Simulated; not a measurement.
# Rh3Mg3Au2Tb2, r2SCAN: a self-consistent calculation at fixed positions

Program: an electronic-structure code (development build), plane waves with its own PAW datasets. The cell is a stack of two films. It was generated, and needn't be a real material.

## Input

Lengths are in Å, energies in eV and positions fractional. Keys for the starting density, mixing and convergence are left out.

```yaml
crystal:
  lattice:
    - [3.363803, -0.023777, 0.001869]
    - [0.023777, -3.438529, 0.017377]
    - [0.009673, -0.089919, 17.720214]
  atoms:
    - { symbol: Rh, position: [0.173581, 0.789611, 0.024875] }
    - { symbol: Rh, position: [0.144734, 0.701125, 0.198529] }
    - { symbol: Rh, position: [0.223976, 0.769098, 0.328401] }
    - { symbol: Mg, position: [0.703539, 0.349317, 0.120547] }
    - { symbol: Mg, position: [0.687242, 0.270503, 0.26354] }
    - { symbol: Mg, position: [0.759799, 0.313964, 0.420099] }
    - { symbol: Au, position: [0.673517, 0.363172, 0.678717] }
    - { symbol: Au, position: [0.444821, 0.312986, 0.908661] }
    - { symbol: Tb, position: [0.029456, 0.816278, 0.552776] }
    - { symbol: Tb, position: [0.033507, 0.803122, 0.781885] }
kpoints:
  mp_grid: { grid: [5, 5, 1], shift: [0.5, 0.0, 0.5] }
magnetization:
  spin_polarized: false
scf:
  occupations: { method: gaussian, width: 0.0704 }
  lower_state_search: standard
hamiltonian:
  pseudopotentials: { kind: paw }
  xc: r2scan
basis:
  ecutwfc: 500
```

## Result

- Free energy: -71255.1665 eV per cell, -7125.5167 eV per atom (its zero depends on the PAW datasets)
- Energy extrapolated to zero smearing: -71255.1490 eV per cell
- Valence electrons: 157
- k-points at the start of the run: 13
- Spin: not polarised

Electrons near each atom are the smooth valence density's integral over a sphere (radii in Å: Rh 1.40, Mg 1.40, Au 1.40, Tb 1.40). The spheres may overlap, only waves up to 11 Å⁻¹ are summed, and the values aren't ionic charges.

| Atom | Electrons |
|---|---|
| Rh 1 | 15.92 |
| Rh 2 | 16.51 |
| Rh 3 | 16.39 |
| Mg 4 | 9.22 |
| Mg 5 | 9.52 |
| Mg 6 | 9.01 |
| Au 7 | 17.97 |
| Au 8 | 17.76 |
| Tb 9 | 16.82 |
| Tb 10 | 16.84 |

Long-wave Fourier components of the smooth valence density, as its integral over the cell times exp(-iG·r), in electrons:

| h k l | d, Å | Re | Im |
|---|---|---|---|
| 0 0 1 | 17.720 | 5.36 | -3.25 |
| 0 0 2 | 8.860 | -16.3 | -2.72 |
| 0 0 3 | 5.907 | 7.58 | 8.95 |
| 0 0 4 | 4.430 | 5.89 | -2.25 |
| 0 0 5 | 3.544 | -1.39 | 9.77 |
| 0 1 0 | 3.438 | -12.0 | 15.8 |
| 0 1 1 | 3.382 | 3.83 | -0.17 |
| 0 1 -1 | 3.369 | -11.8 | -5.13 |
| 1 0 0 | 3.364 | 16.5 | -7.55 |
| 1 0 1 | 3.305 | -21.3 | -17.6 |
| 1 0 -1 | 3.304 | -2.00 | -15.3 |
| 0 1 2 | 3.216 | 14.2 | 2.78 |
| 0 1 -2 | 3.194 | 0.12 | -6.34 |
| 1 0 2 | 3.146 | 11.0 | -17.6 |

This state isn't known to be the ground state.
